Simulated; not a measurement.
# Zn2Yb2, PBE with spin-orbit coupling: a self-consistent calculation at fixed positions

Program: an electronic-structure code (development build), plane waves with its own PAW datasets. The cell is a known structure type with other elements put in, at an estimated volume. It was generated, and needn't be a real material.

## Input

Lengths are in Å, energies in eV and positions fractional. Keys for the starting density, mixing and convergence are left out.

```yaml
crystal:
  lattice:
    - [0.0, 3.51532, 3.51532]
    - [3.51532, 0.0, 3.51532]
    - [3.51532, 3.51532, 0.0]
  atoms:
    - { symbol: Zn, position: [0.5, 0.5, 0.5] }
    - { symbol: Zn, position: [0.75, 0.75, 0.75] }
    - { symbol: Yb, position: [0.0, 0.0, 0.0] }
    - { symbol: Yb, position: [0.25, 0.25, 0.25] }
kpoints:
  mp_grid: { grid: [5, 5, 5], shift: [0.0, 0.0, 0.0] }
magnetization:
  noncollinear: true
  spin_orbit: true
scf:
  occupations: { method: fermi_dirac }
hamiltonian:
  pseudopotentials: { kind: paw_fr }
  xc: pbe
basis:
  ecutwfc: 420
```

## Result

- Free energy: -34260.4856 eV per cell, -8565.1214 eV per atom (its zero depends on the PAW datasets)
- Energy extrapolated to zero smearing: -34260.3942 eV per cell
- Valence electrons: 72
- k-points at the start of the run: 10
- Spin: spinor wavefunctions, with every site's spin moment under 0.01 μB

Electrons near each atom are the smooth valence density's integral over a sphere (radii in Å: Zn 1.40, Yb 1.40). The spheres may overlap, only waves up to 11 Å⁻¹ are summed, and the values aren't ionic charges.

| Atom | Electrons |
|---|---|
| Zn 1 | 11.10 |
| Zn 2 | 11.10 |
| Yb 3 | 22.10 |
| Yb 4 | 22.10 |

Long-wave Fourier components of the smooth valence density, as its integral over the cell times exp(-iG·r), in electrons:

| h k l | d, Å | Re | Im |
|---|---|---|---|
| 0 0 1 | 4.059 | 9.26 | -9.26 |
| 0 1 0 | 4.059 | 9.26 | -9.26 |
| 1 0 0 | 4.059 | 9.26 | -9.26 |
| 1 1 1 | 4.059 | 9.26 | 9.26 |
| 0 1 -1 | 2.486 | 43.8 | 0.00 |
| 1 0 -1 | 2.486 | 43.8 | 0.00 |
| 1 1 2 | 2.486 | 43.8 | 0.00 |
| 1 2 1 | 2.486 | 43.8 | 0.00 |
| 1 -1 0 | 2.486 | 43.8 | 0.00 |
| 2 1 1 | 2.486 | 43.8 | 0.00 |
| 0 1 2 | 2.120 | 6.03 | 6.03 |
| 0 2 1 | 2.120 | 6.03 | 6.03 |
| 1 0 2 | 2.120 | 6.03 | 6.03 |
| 1 1 -1 | 2.120 | 6.03 | -6.03 |

This state isn't known to be the ground state.
